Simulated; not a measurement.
# In4Nd4, a composed functional: a self-consistent calculation at fixed positions

Program: an electronic-structure code (development build), plane waves with its own PAW datasets. The cell is a known structure type with other elements put in, at an estimated volume. It was generated, and needn't be a real material.

## Input

Lengths are in Å, energies in eV and positions fractional. Keys for the starting density, mixing and convergence are left out.

```yaml
crystal:
  lattice:
    - [6.01283836, 0.0, 0.0]
    - [0.0, 6.01283836, 0.0]
    - [0.0, 0.0, 6.01283836]
  atoms:
    - { symbol: In, position: [0.845, 0.845, 0.845] }
    - { symbol: In, position: [0.655, 0.155, 0.345] }
    - { symbol: In, position: [0.345, 0.655, 0.155] }
    - { symbol: In, position: [0.155, 0.345, 0.655] }
    - { symbol: Nd, position: [0.155, 0.155, 0.155] }
    - { symbol: Nd, position: [0.345, 0.845, 0.655] }
    - { symbol: Nd, position: [0.655, 0.345, 0.845] }
    - { symbol: Nd, position: [0.845, 0.655, 0.345] }
kpoints:
  mp_grid: { grid: [3, 3, 3], shift: [0.0, 0.0, 0.0] }
magnetization:
  spin_polarized: false
scf:
  occupations: { method: fermi_dirac, width: 0.0288 }
  lower_state_search: "off"
hamiltonian:
  pseudopotentials: { kind: paw }
  xc:
    exchange: { pbe: { weight: 1.0, kappa: 1.001, mu: 0.2306 } }
    correlation: pbe
basis:
  ecutwfc: 420
```

## Result

- Free energy: -51824.8179 eV per cell, -6478.1022 eV per atom (its zero depends on the PAW datasets)
- Energy extrapolated to zero smearing: -51824.6698 eV per cell
- Valence electrons: 108
- k-points at the start of the run: 4
- Spin: not polarised

Electrons near each atom are the smooth valence density's integral over a sphere (radii in Å: In 1.40, Nd 1.40). The spheres may overlap, only waves up to 11 Å⁻¹ are summed, and the values aren't ionic charges.

| Atom | Electrons |
|---|---|
| In 1 | 11.57 |
| In 2 | 11.57 |
| In 3 | 11.57 |
| In 4 | 11.57 |
| Nd 5 | 11.60 |
| Nd 6 | 11.60 |
| Nd 7 | 11.60 |
| Nd 8 | 11.60 |

Long-wave Fourier components of the smooth valence density, as the integral over the cell of the density times exp(-iG·r), in electrons:

| h k l | d, Å | Re | Im |
|---|---|---|---|
| 0 1 1 | 4.252 | 0.00 | 0.90 |
| 0 1 -1 | 4.252 | 0.00 | 0.90 |
| 1 0 1 | 4.252 | 0.00 | 0.90 |
| 1 0 -1 | 4.252 | 0.00 | -0.90 |
| 1 1 0 | 4.252 | 0.00 | 0.90 |
| 1 -1 0 | 4.252 | 0.00 | 0.90 |
| 1 1 1 | 3.471 | 11.7 | -1.91 |
| 1 1 -1 | 3.471 | 11.7 | 1.91 |
| 1 -1 1 | 3.471 | 11.7 | 1.91 |
| 1 -1 -1 | 3.471 | 11.7 | -1.91 |
| 0 0 2 | 3.006 | -20.8 | 0.00 |
| 0 2 0 | 3.006 | -20.8 | 0.00 |
| 2 0 0 | 3.006 | -20.8 | 0.00 |
| 0 1 2 | 2.689 | 0.00 | 2.33 |

This state isn't known to be the ground state. Spin polarisation was switched off, and a magnetic state may lie much lower.
